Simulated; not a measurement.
# NdMg3, a composed functional: a self-consistent calculation at fixed positions

Program: an electronic-structure code (development build), plane waves with its own PAW datasets. The cell is strained, with displaced atoms. It was generated, and needn't be a real material.

## Input

Lengths are in Å, energies in eV and positions fractional. Keys for the starting density, mixing and convergence are left out.

```yaml
crystal:
  lattice:
    - [-0.012266, 3.689328, 3.705317]
    - [3.705732, -0.015358, 3.70841]
    - [3.699565, 3.686253, -0.009191]
  atoms:
    - { symbol: Nd, position: [0.037665, 0.9122, 0.046436] }
    - { symbol: Mg, position: [0.453622, 0.518677, 0.515894] }
    - { symbol: Mg, position: [0.292493, 0.287043, 0.238084] }
    - { symbol: Mg, position: [0.802929, 0.695755, 0.755878] }
kpoints:
  mp_grid: { grid: [4, 4, 4], shift: [0.5, 0.5, 0.5] }
magnetization:
  spin_polarized: false
scf:
  occupations: { method: gaussian, width: 0.0584 }
  lower_state_search: standard
hamiltonian:
  pseudopotentials: { kind: paw }
  xc: { exchange: r2scan, correlation: pbe }
basis:
  ecutwfc: 500
```

## Result

- Free energy: -13119.9322 eV per cell, -3279.9830 eV per atom (its zero depends on the PAW datasets)
- Energy extrapolated to zero smearing: -13119.9209 eV per cell
- Valence electrons: 44
- k-points at the start of the run: 32
- Spin: not polarised

Electrons near each atom are the smooth valence density's integral over a sphere (radii in Å: Nd 1.40, Mg 1.40). The spheres may overlap, only waves up to 11 Å⁻¹ are summed, and the values aren't ionic charges.

| Atom | Electrons |
|---|---|
| Nd 1 | 11.60 |
| Mg 2 | 8.87 |
| Mg 3 | 8.96 |
| Mg 4 | 8.92 |

Long-wave Fourier components of the smooth valence density, as its integral over the cell times exp(-iG·r), in electrons:

| h k l | d, Å | Re | Im |
|---|---|---|---|
| 0 1 0 | 4.288 | -4.94 | 5.62 |
| 1 0 0 | 4.283 | 1.65 | -4.71 |
| 0 0 1 | 4.278 | 1.58 | -1.84 |
| 1 1 1 | 4.264 | 4.16 | -1.11 |
| 1 1 0 | 3.711 | 0.86 | 7.57 |
| 0 1 1 | 3.709 | 0.40 | -0.64 |
| 1 0 1 | 3.695 | -0.23 | 1.62 |
| 1 0 -1 | 2.626 | 24.1 | -1.32 |
| 1 -1 0 | 2.624 | 21.6 | -5.50 |
| 0 1 -1 | 2.623 | 22.6 | 4.32 |
| 1 2 1 | 2.621 | 22.6 | 0.66 |
| 2 1 1 | 2.614 | 22.7 | -5.32 |
| 1 1 2 | 2.611 | 24.5 | -4.28 |
| 1 -1 -1 | 2.239 | -4.61 | -3.82 |

This state isn't known to be the ground state.
